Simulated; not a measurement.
# As4Mn4W2Zn, r2SCAN +U: a self-consistent calculation at fixed positions

Program: an electronic-structure code (development build), plane waves with its own PAW datasets. The cell is a crystal's, with a point defect. It was generated, and needn't be a real material.

## Input

Lengths are in Å, energies in eV and positions fractional. Keys for the starting density, mixing and convergence are left out.

```yaml
crystal:
  lattice:
    - [6.363839, 3.515117, 0.052708]
    - [-2.198375, 3.64865, -0.024218]
    - [2.146116, 3.572394, 7.066015]
  atoms:
    - { symbol: As, position: [0.040021, 0.397308, 0.266757] }
    - { symbol: As, position: [0.539594, 0.869838, 0.265821] }
    - { symbol: As, position: [0.451824, 0.124027, 0.747523] }
    - { symbol: As, position: [0.960968, 0.63672, 0.733331] }
    - { symbol: Mn, position: [0.361459, 0.671831, 0.628609] }
    - { symbol: Mn, position: [0.864794, 0.197422, 0.609624] }
    - { symbol: Mn, position: [0.138587, 0.795822, 0.386399] }
    - { symbol: Mn, position: [0.65429, 0.326641, 0.371205] }
    - { symbol: W, position: [0.01537, 0.004481, 0.984027] }
    - { symbol: W, position: [0.488388, 0.490538, 0.005886] }
    - { symbol: Zn, position: [0.239747, 0.204597, 0.508688] }
kpoints:
  mp_grid: { grid: [3, 5, 3], shift: [0.0, 0.0, 0.0] }
magnetization:
  spin_polarized: false
scf:
  occupations: { method: fermi_dirac }
  lower_state_search: "off"
hamiltonian:
  pseudopotentials: { kind: paw }
  xc: r2scan
  hubbard:
    projectors: all-electron-ortho-atomic
    sites: [{ species: Mn, l: d, u_eff: 6.41 }]
basis:
  ecutwfc: 500
```

## Result

- Free energy: -59163.0047 eV per cell, -5378.4550 eV per atom (its zero depends on the PAW datasets)
- Energy extrapolated to zero smearing: -59162.8290 eV per cell
- Valence electrons: 160
- k-points at the start of the run: 23
- Spin: not polarised

Electrons near each atom are the smooth valence density's integral over a sphere (radii in Å: As 1.40, Mn 1.40, W 1.40, Zn 1.40). The spheres may overlap, only waves up to 11 Å⁻¹ are summed, and the values aren't ionic charges.

| Atom | Electrons |
|---|---|
| As 1 | 14.22 |
| As 2 | 14.12 |
| As 3 | 14.15 |
| As 4 | 14.18 |
| Mn 5 | 14.38 |
| Mn 6 | 14.40 |
| Mn 7 | 14.49 |
| Mn 8 | 14.29 |
| W 9 | 11.80 |
| W 10 | 11.78 |
| Zn 11 | 11.43 |

Eigenvalues of the Hubbard occupation matrices (for one spin):

- Mn 5 3d: 0.05 0.07 0.90 0.95 0.96
- Mn 6 3d: 0.04 0.07 0.91 0.94 0.95
- Mn 7 3d: 0.06 0.08 0.87 0.96 0.96
- Mn 8 3d: 0.05 0.05 0.92 0.94 0.96

Long-wave Fourier components of the smooth valence density, as its integral over the cell times exp(-iG·r), in electrons:

| h k l | d, Å | Re | Im |
|---|---|---|---|
| 0 0 1 | 7.051 | -31.5 | 1.15 |
| 1 0 1 | 6.495 | -0.47 | 9.08 |
| 1 0 0 | 6.421 | 2.18 | -13.1 |
| 0 1 0 | 4.087 | -1.84 | -7.89 |
| 0 1 1 | 4.063 | 1.10 | 11.3 |
| 1 0 2 | 3.972 | 2.27 | -8.57 |
| 1 0 -1 | 3.921 | -6.99 | 6.44 |
| 1 -1 0 | 3.734 | -18.2 | -3.00 |
| 2 0 1 | 3.632 | -22.8 | 1.99 |
| 1 1 1 | 3.614 | -15.9 | 4.59 |
| 0 0 2 | 3.526 | -14.8 | 2.09 |
| 1 -1 1 | 3.323 | 34.7 | 4.30 |
| 1 -1 -1 | 3.277 | 14.0 | -4.23 |
| 2 0 2 | 3.248 | 16.2 | -0.97 |

A later search on this cell and these settings reached a state 20 meV per atom lower, so the state above isn't the ground state.
